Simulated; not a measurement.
# Se2CrAg, revPBE0: a self-consistent calculation at fixed positions

Program: an electronic-structure code (development build), plane waves with its own PAW datasets. The cell matches entry 1509271 of the Crystallography Open Database, at 1.031 times its volume per atom.

## Input

Lengths are in Å, energies in eV and positions fractional. Keys for the starting density, mixing and convergence are left out.

```yaml
crystal:
  lattice:
    - [3.728245, 0.0, 0.0]
    - [-1.864123, 3.228755, 0.0]
    - [-1.864123, 1.076252, 7.144706]
  atoms:
    - { symbol: Se, position: [0.14, 0.86, 0.42] }
    - { symbol: Cr, position: [0.73, 0.27, 0.19], spin: 3.0 }
    - { symbol: Ag, position: [0.27, 0.73, 0.81] }
    - { symbol: Se, position: [0.0, 0.0, 0.0] }
kpoints:
  mp_grid: { grid: [3, 3, 2], shift: [0, 0, 0] }
magnetization:
  spin_polarized: true
scf:
  occupations: { method: methfessel_paxton, width: 0.0298 }
hamiltonian:
  pseudopotentials: { kind: paw }
  xc: revpbe0
basis:
  ecutwfc: 420
```

## Result

The hybrid ran on the mesh above. Its free energy and density were then corrected to a 6×6×3 mesh, by adding the change that a revPBE run showed between the two meshes.

- Free energy: -21925.0331 eV per cell, -5481.2583 eV per atom (its zero depends on the PAW datasets)
- Valence electrons: 65
- k-points at the start of the run: 8
- Spin: collinear
- Total spin moment of the cell: about 3.0 μB

Electrons near each atom are the smooth valence density's integral over a sphere (radii in Å: Se 1.40, Cr 1.40, Ag 1.40). The spheres may overlap, only waves up to 11 Å⁻¹ are summed, and the values aren't ionic charges. The spin moments are the program's own, from other spheres that don't overlap.

| Atom | Electrons | Spin moment, μB |
|---|---|---|
| Se 1 | 14.93 | -0.41 |
| Cr 2 | 13.06 | 3.37 |
| Ag 3 | 18.09 | -0.03 |
| Se 4 | 15.35 | -0.18 |

Long-wave Fourier components of the smooth valence density, as its integral over the cell times exp(-iG·r), in electrons:

| h k l | d, Å | Re | Im |
|---|---|---|---|
| 0 0 1 | 7.145 | 12.9 | -2.78 |
| 0 0 2 | 3.572 | 0.70 | 12.8 |
| 1 0 0 | 3.193 | 15.7 | -12.2 |
| 0 1 0 | 3.193 | 15.7 | 12.2 |
| 1 -1 -1 | 3.193 | 15.7 | 12.2 |
| 1 0 -1 | 3.091 | -12.7 | 10.0 |
| 0 1 1 | 3.091 | -12.7 | -10.0 |
| 1 -1 0 | 3.091 | -12.7 | -10.0 |
| 1 0 1 | 2.765 | 18.9 | 2.28 |
| 0 1 -1 | 2.765 | 18.9 | -2.28 |
| 1 -1 -2 | 2.765 | 18.9 | -2.28 |
| 0 1 2 | 2.579 | -4.82 | 6.95 |
| 1 0 -2 | 2.579 | -4.82 | -6.95 |
| 1 -1 1 | 2.579 | -4.82 | 6.95 |

This state isn't known to be the ground state.
